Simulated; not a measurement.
# CaMgC2O6, PBE: a self-consistent calculation at fixed positions

Program: an electronic-structure code (development build), plane waves with its own PAW datasets. The cell is strained, with displaced atoms. It was generated, and needn't be a real material.

## Input

Lengths are in Å, energies in eV and positions fractional. Keys for the starting density, mixing and convergence are left out.

```yaml
crystal:
  lattice:
    - [2.360317, 4.115721, 0.033267]
    - [-2.592705, 4.24989, -0.079517]
    - [0.20265, -2.818177, 5.471933]
  atoms:
    - { symbol: Ca, position: [0.991993, 0.017945, 0.01365] }
    - { symbol: Mg, position: [0.481854, 0.515014, 0.504155] }
    - { symbol: C, position: [0.258009, 0.245412, 0.719957] }
    - { symbol: C, position: [0.746946, 0.760689, 0.284655] }
    - { symbol: O, position: [0.501675, 0.999301, 0.749484] }
    - { symbol: O, position: [0.278682, 0.463777, 0.722165] }
    - { symbol: O, position: [0.975157, 0.310225, 0.744841] }
    - { symbol: O, position: [0.507388, 0.038144, 0.27344] }
    - { symbol: O, position: [0.730363, 0.484227, 0.247447] }
    - { symbol: O, position: [0.057582, 0.690719, 0.262672] }
kpoints:
  mp_grid: { grid: [5, 4, 4], shift: [0.0, 0.5, 0.0] }
magnetization:
  spin_polarized: false
scf:
  occupations: { method: fermi_dirac }
  lower_state_search: "off"
hamiltonian:
  pseudopotentials: { kind: paw }
  xc: pbe
basis:
  ecutwfc: 420
```

## Result

- Free energy: -7651.4829 eV per cell, -765.1483 eV per atom (its zero depends on the PAW datasets)
- Energy extrapolated to zero smearing: -7651.4829 eV per cell
- Valence electrons: 64
- k-points at the start of the run: 40
- Spin: not polarised

Electrons near each atom are the smooth valence density's integral over a sphere (radii in Å: Ca 1.40, Mg 1.40, C 1.06, O 0.95). The spheres may overlap, only waves up to 11 Å⁻¹ are summed, and the values aren't ionic charges.

| Atom | Electrons |
|---|---|
| Ca 1 | 8.49 |
| Mg 2 | 9.23 |
| C 3 | 6.97 |
| C 4 | 5.33 |
| O 5 | 6.07 |
| O 6 | 6.28 |
| O 7 | 6.00 |
| O 8 | 5.92 |
| O 9 | 5.92 |
| O 10 | 5.85 |

Long-wave Fourier components of the smooth valence density, as the integral over the cell of the density times exp(-iG·r), in electrons:

| h k l | d, Å | Re | Im |
|---|---|---|---|
| 0 0 1 | 5.452 | -4.29 | -0.35 |
| 0 1 0 | 4.167 | -4.58 | -3.02 |
| 1 0 0 | 4.061 | -3.01 | -1.25 |
| 1 1 -1 | 4.057 | -0.70 | 1.11 |
| 0 1 -1 | 3.921 | 0.82 | -0.91 |
| 1 1 0 | 3.707 | -0.73 | 1.60 |
| 1 0 -1 | 3.656 | 2.34 | 3.06 |
| 1 0 1 | 2.965 | 23.3 | 1.16 |
| 1 1 -2 | 2.936 | 24.7 | 1.06 |
| 0 1 1 | 2.918 | 24.0 | -1.62 |
| 0 0 2 | 2.726 | -16.3 | -1.17 |
| 0 1 -2 | 2.675 | 3.46 | 0.35 |
| 1 1 1 | 2.564 | 0.64 | -4.09 |
| 1 0 -2 | 2.530 | 1.96 | 0.88 |

This state isn't known to be the ground state.
